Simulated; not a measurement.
# ReVO6Sr2, a composed functional: a self-consistent calculation at fixed positions

Program: an electronic-structure code (development build), plane waves with its own PAW datasets. The cell is a known structure type with other elements put in, at an estimated volume. It was generated, and needn't be a real material.

## Input

Lengths are in Å, energies in eV and positions fractional. Keys for the starting density, mixing and convergence are left out.

```yaml
crystal:
  lattice:
    - [0.0, 5.66111248, 0.0]
    - [5.66111248, 0.0, 0.0]
    - [2.83055675, 2.83055675, -4.04170466]
  atoms:
    - { symbol: Re, position: [0.5, 0.5, 0.0] }
    - { symbol: V, position: [0.0, 0.0, 0.0] }
    - { symbol: O, position: [0.2277, 0.2861, 0.0] }
    - { symbol: O, position: [0.2861, 0.7723, 0.0] }
    - { symbol: O, position: [0.7723, 0.7139, 0.0] }
    - { symbol: O, position: [0.7139, 0.2277, 0.0] }
    - { symbol: O, position: [0.2571, 0.2571, 0.4858] }
    - { symbol: O, position: [0.7429, 0.7429, 0.5142] }
    - { symbol: Sr, position: [0.75, 0.25, 0.5] }
    - { symbol: Sr, position: [0.25, 0.75, 0.5] }
kpoints:
  mp_grid: { grid: [4, 4, 5], shift: [0.0, 0.0, 0.0] }
magnetization:
  spin_polarized: false
scf:
  occupations: { method: fermi_dirac }
  lower_state_search: "off"
hamiltonian:
  pseudopotentials: { kind: paw }
  xc:
    exchange: { pbe: { weight: 1.0, kappa: 1.183, mu: 0.2216 } }
    correlation: { pbe: { weight: 1.0, beta: 0.0475 } }
basis:
  ecutwfc: 420
```

## Result

- Free energy: -24353.9312 eV per cell, -2435.3931 eV per atom (its zero depends on the PAW datasets)
- Energy extrapolated to zero smearing: -24353.8445 eV per cell
- Valence electrons: 84
- k-points at the start of the run: 42
- Spin: not polarised

Electrons near each atom are the smooth valence density's integral over a sphere (radii in Å: Re 1.40, V 1.40, O 0.95, Sr 1.40). The spheres may overlap, only waves up to 11 Å⁻¹ are summed, and the values aren't ionic charges.

| Atom | Electrons |
|---|---|
| Re 1 | 14.44 |
| V 2 | 12.43 |
| O 3 | 5.73 |
| O 4 | 5.73 |
| O 5 | 5.73 |
| O 6 | 5.73 |
| O 7 | 5.72 |
| O 8 | 5.72 |
| Sr 9 | 8.02 |
| Sr 10 | 8.02 |

Long-wave Fourier components of the smooth valence density, as its integral over the cell times exp(-iG·r), in electrons:

| h k l | d, Å | Re | Im |
|---|---|---|---|
| 0 1 0 | 4.637 | -2.17 | 0.00 |
| 1 0 0 | 4.637 | -2.17 | 0.00 |
| 0 1 1 | 4.637 | -2.17 | 0.00 |
| 1 0 1 | 4.637 | -2.17 | 0.00 |
| 0 0 1 | 4.042 | 18.2 | 0.00 |
| 1 1 1 | 4.003 | 17.4 | 0.00 |
| 1 -1 0 | 4.003 | 17.4 | 0.00 |
| 1 1 0 | 2.844 | 15.0 | 0.00 |
| 1 1 2 | 2.844 | 15.0 | 0.00 |
| 1 -1 1 | 2.844 | 15.0 | 0.00 |
| 1 -1 -1 | 2.844 | 15.0 | 0.00 |
| 0 2 1 | 2.831 | 16.7 | 0.00 |
| 2 0 1 | 2.831 | 16.7 | 0.00 |
| 0 1 2 | 2.433 | 1.07 | 0.00 |

This state isn't known to be the ground state.
